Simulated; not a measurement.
# ErP, LDA: a self-consistent calculation at fixed positions

Program: an electronic-structure code (development build), plane waves with its own PAW datasets. The cell is a known structure type with other elements put in, then strained and with its atoms displaced. It was generated, and needn't be a real material.

## Input

Lengths are in Å, energies in eV and positions fractional. Keys for the starting density, mixing and convergence are left out.

```yaml
crystal:
  lattice:
    - [0.007173, 3.055979, 3.067786]
    - [3.037894, 0.029877, 3.045082]
    - [3.038164, 3.033545, 0.029607]
  atoms:
    - { symbol: Er, position: [0.973696, 0.002437, 0.015769] }
    - { symbol: P, position: [0.492915, 0.527191, 0.500966] }
kpoints:
  mp_grid: { grid: [5, 5, 5], shift: [0.5, 0.0, 0.0] }
magnetization:
  spin_polarized: false
scf:
  occupations: { method: fermi_dirac }
  lower_state_search: "off"
hamiltonian:
  pseudopotentials: { kind: paw }
  xc: lda
basis:
  ecutwfc: 420
```

## Result

- Free energy: -12589.8452 eV per cell, -6294.9226 eV per atom (its zero depends on the PAW datasets)
- Energy extrapolated to zero smearing: -12589.5602 eV per cell
- Valence electrons: 27
- k-points at the start of the run: 63
- Spin: not polarised

Electrons near each atom are the smooth valence density's integral over a sphere (radii in Å: Er 1.40, P 1.39). The spheres may overlap, only waves up to 11 Å⁻¹ are summed, and the values aren't ionic charges.

| Atom | Electrons |
|---|---|
| Er 1 | 19.84 |
| P 2 | 4.31 |

Long-wave Fourier components of the smooth valence density, as its integral over the cell times exp(-iG·r), in electrons:

| h k l | d, Å | Re | Im |
|---|---|---|---|
| 1 1 1 | 3.530 | 13.5 | 1.15 |
| 1 0 0 | 3.519 | 13.2 | 2.52 |
| 0 0 1 | 3.485 | 13.3 | -1.56 |
| 0 1 0 | 3.484 | 13.4 | 0.18 |
| 1 1 0 | 3.041 | 16.3 | 1.94 |
| 0 1 1 | 3.034 | 16.3 | -1.99 |
| 1 0 1 | 3.030 | 16.4 | 1.03 |
| 2 1 1 | 2.165 | 11.4 | 2.35 |
| 1 2 1 | 2.151 | 11.6 | 0.24 |
| 1 1 2 | 2.147 | 11.6 | -0.60 |
| 1 0 -1 | 2.146 | 11.2 | 2.92 |
| 1 -1 0 | 2.141 | 11.4 | 2.09 |
| 0 1 -1 | 2.128 | 11.4 | 0.84 |
| 2 2 1 | 1.843 | 9.06 | 1.88 |

This state isn't known to be the ground state.
